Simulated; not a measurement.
# Bi2Hg3Cl7S2, r2SCAN: a self-consistent calculation at fixed positions

Program: an electronic-structure code (development build), plane waves with its own PAW datasets. The cell is a crystal's, with a point defect. It was generated, and needn't be a real material.

## Input

Lengths are in Å, energies in eV and positions fractional. Keys for the starting density, mixing and convergence are left out.

```yaml
crystal:
  lattice:
    - [0.033125, 7.538814, 0.045156]
    - [6.538929, -3.740385, -0.06369]
    - [4.260508, -0.031995, -8.427172]
  atoms:
    - { symbol: Bi, position: [0.137509, 0.278148, 0.573223] }
    - { symbol: Bi, position: [0.877453, 0.729532, 0.420543] }
    - { symbol: Hg, position: [0.516613, 0.506728, 0.984764] }
    - { symbol: Hg, position: [0.009892, 0.544696, 0.963652] }
    - { symbol: Hg, position: [0.495139, 0.017707, 0.973675] }
    - { symbol: Cl, position: [0.249303, 0.033336, 0.502689] }
    - { symbol: Cl, position: [0.471773, 0.381788, 0.654703] }
    - { symbol: Cl, position: [0.118962, 0.67181, 0.26288] }
    - { symbol: Cl, position: [0.54018, 0.626366, 0.326957] }
    - { symbol: Cl, position: [0.957126, 0.407954, 0.683263] }
    - { symbol: Cl, position: [0.933998, 0.862064, 0.837955] }
    - { symbol: Cl, position: [0.050548, 0.130894, 0.164003] }
    - { symbol: S, position: [0.573528, 0.189432, 0.143705] }
    - { symbol: S, position: [0.372135, 0.765169, 0.894046] }
kpoints:
  mp_grid: { grid: [3, 3, 2], shift: [0.0, 0.5, 0.0] }
magnetization:
  spin_polarized: false
scf:
  occupations: { method: fermi_dirac }
  lower_state_search: "off"
hamiltonian:
  pseudopotentials: { kind: paw }
  xc: r2scan
total_charge: 1
basis:
  ecutwfc: 500
```

## Result

- Free energy: -75715.2028 eV per cell, -5408.2288 eV per atom (its zero depends on the PAW datasets)
- Energy extrapolated to zero smearing: -75715.2028 eV per cell
- Valence electrons: 150
- k-points at the start of the run: 10
- Spin: not polarised

Electrons near each atom are the smooth valence density's integral over a sphere (radii in Å: Bi 1.40, Hg 1.40, Cl 1.28, S 1.32). The spheres may overlap, only waves up to 11 Å⁻¹ are summed, and the values aren't ionic charges.

| Atom | Electrons |
|---|---|
| Bi 1 | 12.59 |
| Bi 2 | 12.49 |
| Hg 3 | 18.44 |
| Hg 4 | 18.49 |
| Hg 5 | 18.83 |
| Cl 6 | 6.19 |
| Cl 7 | 6.26 |
| Cl 8 | 6.16 |
| Cl 9 | 6.23 |
| Cl 10 | 6.25 |
| Cl 11 | 6.21 |
| Cl 12 | 6.16 |
| S 13 | 5.17 |
| S 14 | 5.67 |

Long-wave Fourier components of the smooth valence density, as its integral over the cell times exp(-iG·r), in electrons:

| h k l | d, Å | Re | Im |
|---|---|---|---|
| 0 0 1 | 8.400 | 29.3 | 6.67 |
| 1 0 0 | 6.370 | 1.13 | -9.69 |
| 0 1 1 | 6.334 | 4.54 | 1.54 |
| 1 -1 0 | 6.293 | 1.34 | -13.9 |
| 0 1 0 | 5.831 | -20.5 | 5.12 |
| 1 -1 -1 | 5.801 | -27.3 | 3.61 |
| 1 0 1 | 5.786 | -22.8 | 6.48 |
| 1 0 -1 | 4.576 | -30.3 | 4.30 |
| 0 1 2 | 4.527 | -48.4 | -2.69 |
| 1 -1 1 | 4.511 | -33.8 | -5.18 |
| 0 0 2 | 4.200 | 42.7 | 11.5 |
| 0 1 -1 | 4.009 | -15.8 | 10.6 |
| 1 -1 -2 | 3.999 | -15.7 | -3.02 |
| 1 0 2 | 3.970 | -24.5 | -6.56 |

This state isn't known to be the ground state.
